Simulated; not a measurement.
# V, r2SCAN: a self-consistent calculation at fixed positions

Program: an electronic-structure code (development build), plane waves with its own PAW datasets. The cell is a known structure type with other elements put in, then strained and with its atoms displaced. It was generated, and needn't be a real material.

## Input

Lengths are in Å, energies in eV and positions fractional. Keys for the starting density, mixing and convergence are left out.

```yaml
crystal:
  lattice:
    - [-9.4e-05, 1.985698, 1.99267]
    - [1.980971, 0.005205, 1.987371]
    - [1.985447, 1.984875, 0.000728]
  atoms:
    - { symbol: V, position: [0.984699, 0.001655, 0.00658] }
kpoints:
  mp_grid: { grid: [8, 8, 8], shift: [0.0, 0.5, 0.0] }
magnetization:
  spin_polarized: false
scf:
  occupations: { method: fermi_dirac }
  lower_state_search: "off"
hamiltonian:
  pseudopotentials: { kind: paw }
  xc: r2scan
basis:
  ecutwfc: 500
```

## Result

- Free energy: -2916.7219 eV per cell, -2916.7219 eV per atom (its zero depends on the PAW datasets)
- Energy extrapolated to zero smearing: -2916.6924 eV per cell
- Valence electrons: 13
- k-points at the start of the run: 256
- Spin: not polarised

Electrons near each atom are the smooth valence density's integral over a sphere (radii in Å: V 1.40). The spheres may overlap, only waves up to 11 Å⁻¹ are summed, and the values aren't ionic charges.

| Atom | Electrons |
|---|---|
| V 1 | 12.12 |

Long-wave Fourier components of the smooth valence density, as its integral over the cell times exp(-iG·r), in electrons:

| h k l | d, Å | Re | Im |
|---|---|---|---|
| 1 0 0 | 2.295 | 6.49 | 0.63 |
| 1 1 1 | 2.295 | 6.52 | 0.29 |
| 0 0 1 | 2.293 | 6.52 | -0.27 |
| 0 1 0 | 2.287 | 6.51 | -0.07 |
| 1 1 0 | 1.990 | 5.57 | 0.48 |
| 0 1 1 | 1.983 | 5.56 | -0.29 |
| 1 0 1 | 1.983 | 5.56 | 0.30 |
| 2 1 1 | 1.407 | 3.32 | 0.47 |
| 1 0 -1 | 1.406 | 3.32 | 0.46 |
| 1 1 2 | 1.404 | 3.34 | 0.01 |
| 1 2 1 | 1.403 | 3.33 | 0.11 |
| 0 1 -1 | 1.402 | 3.33 | 0.10 |
| 1 -1 0 | 1.401 | 3.31 | 0.35 |
| 2 1 0 | 1.201 | 2.18 | 0.40 |

This state isn't known to be the ground state.
